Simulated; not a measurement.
# Ag2O4Fe2, PBE: a self-consistent calculation at fixed positions

Program: an electronic-structure code (development build), plane waves with its own PAW datasets. The cell is disordered. It was generated, and needn't be a real material.

## Input

Lengths are in Å, energies in eV and positions fractional. Keys for the starting density, mixing and convergence are left out.

```yaml
crystal:
  lattice:
    - [5.664986, 0.038198, -0.78676]
    - [0.579722, 4.96561, -1.210538]
    - [-0.248794, 0.227746, 3.880681]
  atoms:
    - { symbol: Ag, position: [0.857171, 0.325645, 0.100612] }
    - { symbol: Ag, position: [0.529386, 0.935895, 0.780933] }
    - { symbol: O, position: [0.112038, 0.065756, 0.729329] }
    - { symbol: O, position: [0.271258, 0.896469, 0.180176] }
    - { symbol: O, position: [0.796829, 0.855508, 0.309811] }
    - { symbol: O, position: [0.542526, 0.659304, 0.227598] }
    - { symbol: Fe, position: [0.053076, 0.637477, 0.731815] }
    - { symbol: Fe, position: [0.357666, 0.324206, 0.324489] }
kpoints:
  mp_grid: { grid: [3, 4, 5], shift: [0.0, 0.5, 0.5] }
magnetization:
  spin_polarized: false
scf:
  occupations: { method: fermi_dirac }
  lower_state_search: "off"
hamiltonian:
  pseudopotentials: { kind: paw }
  xc: pbe
basis:
  ecutwfc: 420
```

## Result

- Free energy: -26393.6415 eV per cell, -3299.2052 eV per atom (its zero depends on the PAW datasets)
- Energy extrapolated to zero smearing: -26393.3611 eV per cell
- Valence electrons: 94
- k-points at the start of the run: 30
- Spin: not polarised

Electrons near each atom are the smooth valence density's integral over a sphere (radii in Å: Ag 1.40, O 0.95, Fe 1.40). The spheres may overlap, only waves up to 11 Å⁻¹ are summed, and the values aren't ionic charges.

| Atom | Electrons |
|---|---|
| Ag 1 | 17.92 |
| Ag 2 | 17.97 |
| O 3 | 5.34 |
| O 4 | 5.36 |
| O 5 | 5.34 |
| O 6 | 5.39 |
| Fe 7 | 15.02 |
| Fe 8 | 15.04 |

Long-wave Fourier components of the smooth valence density, as its integral over the cell times exp(-iG·r), in electrons:

| h k l | d, Å | Re | Im |
|---|---|---|---|
| 1 0 0 | 5.565 | -1.59 | -2.01 |
| 0 1 0 | 5.020 | 1.82 | -0.13 |
| 1 1 0 | 3.967 | -15.2 | -2.36 |
| 0 0 1 | 3.767 | 7.55 | -2.01 |
| 1 -1 0 | 3.526 | -14.7 | 1.90 |
| 1 0 -1 | 3.413 | 0.90 | 3.78 |
| 0 1 -1 | 3.276 | 19.4 | -17.7 |
| 1 1 -1 | 3.160 | 12.1 | -4.72 |
| 1 0 1 | 2.891 | 7.14 | 16.6 |
| 0 1 1 | 2.805 | -17.1 | 8.41 |
| 2 0 0 | 2.783 | 11.4 | 8.35 |
| 1 -1 1 | 2.575 | -15.8 | -17.2 |
| 1 -1 -1 | 2.574 | -17.6 | 23.8 |
| 2 1 0 | 2.565 | 23.1 | 2.85 |

This state isn't known to be the ground state.
